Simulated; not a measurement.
# Ce4Pt2P3GeO2, PBE: a self-consistent calculation at fixed positions

Program: an electronic-structure code (development build), plane waves with its own PAW datasets. The cell is a crystal's, with a point defect. It was generated, and needn't be a real material.

## Input

Lengths are in Å, energies in eV and positions fractional. Keys for the starting density, mixing and convergence are left out.

```yaml
crystal:
  lattice:
    - [0.000144, 4.324454, 0.000639]
    - [7.727089, -2.161969, -4.0e-05]
    - [-1.054664, 2.161055, -7.699419]
  atoms:
    - { symbol: Ce, position: [0.132701, 0.957012, 0.690875] }
    - { symbol: Ce, position: [0.839609, 0.039968, 0.312051] }
    - { symbol: Ce, position: [0.170642, 0.608732, 0.266049] }
    - { symbol: Ce, position: [0.821433, 0.385029, 0.732138] }
    - { symbol: Pt, position: [0.410283, 0.709722, 0.877105] }
    - { symbol: Pt, position: [0.601352, 0.302996, 0.129331] }
    - { symbol: P, position: [0.136493, 0.270236, 0.97185] }
    - { symbol: Ge, position: [0.835178, 0.731756, 0.031097] }
    - { symbol: P, position: [0.555141, 0.643365, 0.549906] }
    - { symbol: P, position: [0.465751, 0.35349, 0.451278] }
    - { symbol: O, position: [0.283463, 0.93032, 0.365944] }
    - { symbol: O, position: [0.712598, 0.075016, 0.636777] }
kpoints:
  mp_grid: { grid: [5, 3, 3], shift: [0.0, 0.0, 0.0] }
magnetization:
  spin_polarized: false
scf:
  occupations: { method: fermi_dirac }
  lower_state_search: "off"
hamiltonian:
  pseudopotentials: { kind: paw }
  xc: pbe
basis:
  ecutwfc: 420
```

## Result

- Free energy: -59060.4730 eV per cell, -4921.7061 eV per atom (its zero depends on the PAW datasets)
- Energy extrapolated to zero smearing: -59060.0794 eV per cell
- Valence electrons: 125
- k-points at the start of the run: 23
- Spin: not polarised

Electrons near each atom are the smooth valence density's integral over a sphere (radii in Å: Ce 1.40, Pt 1.40, P 1.39, Ge 1.40, O 0.95). The spheres may overlap, only waves up to 11 Å⁻¹ are summed, and the values aren't ionic charges.

| Atom | Electrons |
|---|---|
| Ce 1 | 9.25 |
| Ce 2 | 9.28 |
| Ce 3 | 9.28 |
| Ce 4 | 9.27 |
| Pt 5 | 17.04 |
| Pt 6 | 17.00 |
| P 7 | 4.57 |
| Ge 8 | 13.13 |
| P 9 | 4.58 |
| P 10 | 4.60 |
| O 11 | 5.63 |
| O 12 | 5.64 |

Long-wave Fourier components of the smooth valence density, as its integral over the cell times exp(-iG·r), in electrons:

| h k l | d, Å | Re | Im |
|---|---|---|---|
| 0 0 1 | 7.700 | 15.0 | -2.11 |
| 0 1 0 | 7.656 | -2.44 | 8.78 |
| 0 1 -1 | 5.840 | -6.26 | 7.92 |
| 0 1 1 | 5.094 | -23.6 | 10.5 |
| 1 0 0 | 4.056 | -8.15 | 9.49 |
| 1 -1 1 | 4.055 | -6.13 | -4.34 |
| 1 -1 0 | 3.981 | -6.54 | -4.84 |
| 1 0 1 | 3.981 | -2.06 | 6.56 |
| 0 0 2 | 3.850 | -6.44 | -3.18 |
| 0 2 0 | 3.828 | -17.0 | -0.03 |
| 0 1 -2 | 3.644 | 16.4 | 6.81 |
| 0 2 -1 | 3.630 | -33.5 | -1.22 |
| 1 0 -1 | 3.293 | -7.48 | 7.17 |
| 1 -1 2 | 3.292 | -5.12 | -6.60 |

This state isn't known to be the ground state.
